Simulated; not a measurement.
# RbZn4As3, r2SCAN: a self-consistent calculation at fixed positions

Program: an electronic-structure code (development build), plane waves with its own PAW datasets. The cell is a known structure type with other elements put in, at an estimated volume. It was generated, and needn't be a real material.

## Input

Lengths are in Å, energies in eV and positions fractional. Keys for the starting density, mixing and convergence are left out.

```yaml
crystal:
  lattice:
    - [4.232501, 0.0, 0.0]
    - [-2.116251, 3.665456, 0.0]
    - [-2.116251, 1.221819, 11.647446]
  atoms:
    - { symbol: Rb, position: [0.5, 0.5, 0.5] }
    - { symbol: Zn, position: [0.08647, 0.91353, 0.25941] }
    - { symbol: Zn, position: [0.91353, 0.08647, 0.74059] }
    - { symbol: Zn, position: [0.30242, 0.69758, 0.90726] }
    - { symbol: Zn, position: [0.69758, 0.30242, 0.09274] }
    - { symbol: As, position: [0.231, 0.769, 0.693] }
    - { symbol: As, position: [0.769, 0.231, 0.307] }
    - { symbol: As, position: [0.0, 0.0, 0.0] }
kpoints:
  mp_grid: { grid: [5, 5, 2], shift: [0.0, 0.0, 0.0] }
magnetization:
  spin_polarized: false
scf:
  occupations: { method: fermi_dirac }
  lower_state_search: "off"
hamiltonian:
  pseudopotentials: { kind: paw }
  xc: r2scan
basis:
  ecutwfc: 500
```

## Result

- Free energy: -31177.1216 eV per cell, -3897.1402 eV per atom (its zero depends on the PAW datasets)
- Energy extrapolated to zero smearing: -31177.1152 eV per cell
- Valence electrons: 102
- k-points at the start of the run: 18
- Spin: not polarised

Electrons near each atom are the smooth valence density's integral over a sphere (radii in Å: Rb 1.40, Zn 1.40, As 1.40). The spheres may overlap, only waves up to 11 Å⁻¹ are summed, and the values aren't ionic charges.

| Atom | Electrons |
|---|---|
| Rb 1 | 7.49 |
| Zn 2 | 11.22 |
| Zn 3 | 11.22 |
| Zn 4 | 11.12 |
| Zn 5 | 11.12 |
| As 6 | 14.26 |
| As 7 | 14.26 |
| As 8 | 14.14 |

Long-wave Fourier components of the smooth valence density, as its integral over the cell times exp(-iG·r), in electrons:

| h k l | d, Å | Re | Im |
|---|---|---|---|
| 0 0 1 | 11.647 | 14.0 | 0.00 |
| 0 0 2 | 5.824 | -12.8 | 0.00 |
| 0 0 3 | 3.882 | 26.9 | 0.00 |
| 1 0 0 | 3.646 | 18.7 | 0.00 |
| 1 -1 -1 | 3.646 | 18.7 | 0.00 |
| 0 1 0 | 3.646 | 18.7 | 0.00 |
| 1 0 -1 | 3.587 | -11.5 | 0.00 |
| 1 -1 0 | 3.587 | -11.5 | 0.00 |
| 0 1 1 | 3.587 | -11.5 | 0.00 |
| 1 0 1 | 3.380 | 29.4 | 0.00 |
| 1 -1 -2 | 3.380 | 29.4 | 0.00 |
| 0 1 -1 | 3.380 | 29.4 | 0.00 |
| 1 0 -2 | 3.246 | -15.4 | 0.00 |
| 0 1 2 | 3.246 | -15.4 | 0.00 |

This state isn't known to be the ground state.
